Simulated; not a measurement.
# Rb4Mn2Na2O8, a composed functional: a self-consistent calculation at fixed positions

Program: an electronic-structure code (development build), plane waves with its own PAW datasets. The cell is strained, with displaced atoms. It was generated, and needn't be a real material.

## Input

Lengths are in Å, energies in eV and positions fractional. Keys for the starting density, mixing and convergence are left out.

```yaml
crystal:
  lattice:
    - [5.793426, 0.19136, 0.177718]
    - [0.193766, 5.879257, -0.101624]
    - [-0.063027, -0.144934, 7.957449]
  atoms:
    - { symbol: Rb, position: [0.294653, 0.265853, 0.498947] }
    - { symbol: Rb, position: [0.675037, 0.756003, 0.480675] }
    - { symbol: Rb, position: [0.867142, 0.23813, 0.810663] }
    - { symbol: Rb, position: [0.141194, 0.768222, 0.174161] }
    - { symbol: Mn, position: [0.803248, 0.239758, 0.250057] }
    - { symbol: Mn, position: [0.209592, 0.745967, 0.730121] }
    - { symbol: Na, position: [0.36281, 0.272649, 0.030236] }
    - { symbol: Na, position: [0.64733, 0.74362, 0.970014] }
    - { symbol: O, position: [0.759575, 0.239119, 0.477392] }
    - { symbol: O, position: [0.217194, 0.746652, 0.523698] }
    - { symbol: O, position: [0.05746, 0.262417, 0.175563] }
    - { symbol: O, position: [0.920442, 0.751217, 0.834053] }
    - { symbol: O, position: [0.652605, 0.000874, 0.1955] }
    - { symbol: O, position: [0.347376, 0.523519, 0.793664] }
    - { symbol: O, position: [0.351177, 0.964808, 0.810826] }
    - { symbol: O, position: [0.631656, 0.484413, 0.195535] }
kpoints:
  mp_grid: { grid: [3, 3, 3], shift: [0.0, 0.5, 0.5] }
magnetization:
  spin_polarized: false
scf:
  occupations: { method: fermi_dirac }
  lower_state_search: "off"
hamiltonian:
  pseudopotentials: { kind: paw }
  xc: { exchange: { rpw86: 0.69, rpbe: 0.31 }, correlation: lyp }
basis:
  ecutwfc: 420
```

## Result

- Free energy: -28589.4884 eV per cell, -1786.8430 eV per atom (its zero depends on the PAW datasets)
- Energy extrapolated to zero smearing: -28589.2343 eV per cell
- Valence electrons: 132
- k-points at the start of the run: 14
- Spin: not polarised

Electrons near each atom are the smooth valence density's integral over a sphere (radii in Å: Rb 1.40, Mn 1.40, Na 1.40, O 0.95). The spheres may overlap, only waves up to 11 Å⁻¹ are summed, and the values aren't ionic charges.

| Atom | Electrons |
|---|---|
| Rb 1 | 7.50 |
| Rb 2 | 7.51 |
| Rb 3 | 7.47 |
| Rb 4 | 7.47 |
| Mn 5 | 16.91 |
| Mn 6 | 17.47 |
| Na 7 | 8.45 |
| Na 8 | 8.73 |
| O 9 | 5.60 |
| O 10 | 5.73 |
| O 11 | 5.81 |
| O 12 | 5.63 |
| O 13 | 5.64 |
| O 14 | 5.77 |
| O 15 | 5.67 |
| O 16 | 5.63 |

Long-wave Fourier components of the smooth valence density, as its integral over the cell times exp(-iG·r), in electrons:

| h k l | d, Å | Re | Im |
|---|---|---|---|
| 0 0 1 | 7.952 | 7.36 | -0.90 |
| 0 1 0 | 5.867 | -0.20 | 1.68 |
| 1 0 0 | 5.785 | -0.42 | -0.06 |
| 0 1 -1 | 4.807 | 29.0 | 1.04 |
| 1 0 1 | 4.734 | 24.6 | 2.16 |
| 0 1 1 | 4.639 | -29.5 | -1.12 |
| 1 0 -1 | 4.624 | -30.3 | 2.03 |
| 1 1 0 | 4.263 | 19.2 | 1.21 |
| 1 -1 0 | 3.989 | -15.0 | 5.33 |
| 0 0 2 | 3.976 | -17.5 | -2.15 |
| 1 1 -1 | 3.771 | -4.27 | -1.33 |
| 1 1 1 | 3.743 | -15.6 | 0.04 |
| 1 -1 1 | 3.628 | 17.7 | -2.95 |
| 1 -1 -1 | 3.507 | 5.40 | 0.72 |

This state isn't known to be the ground state.
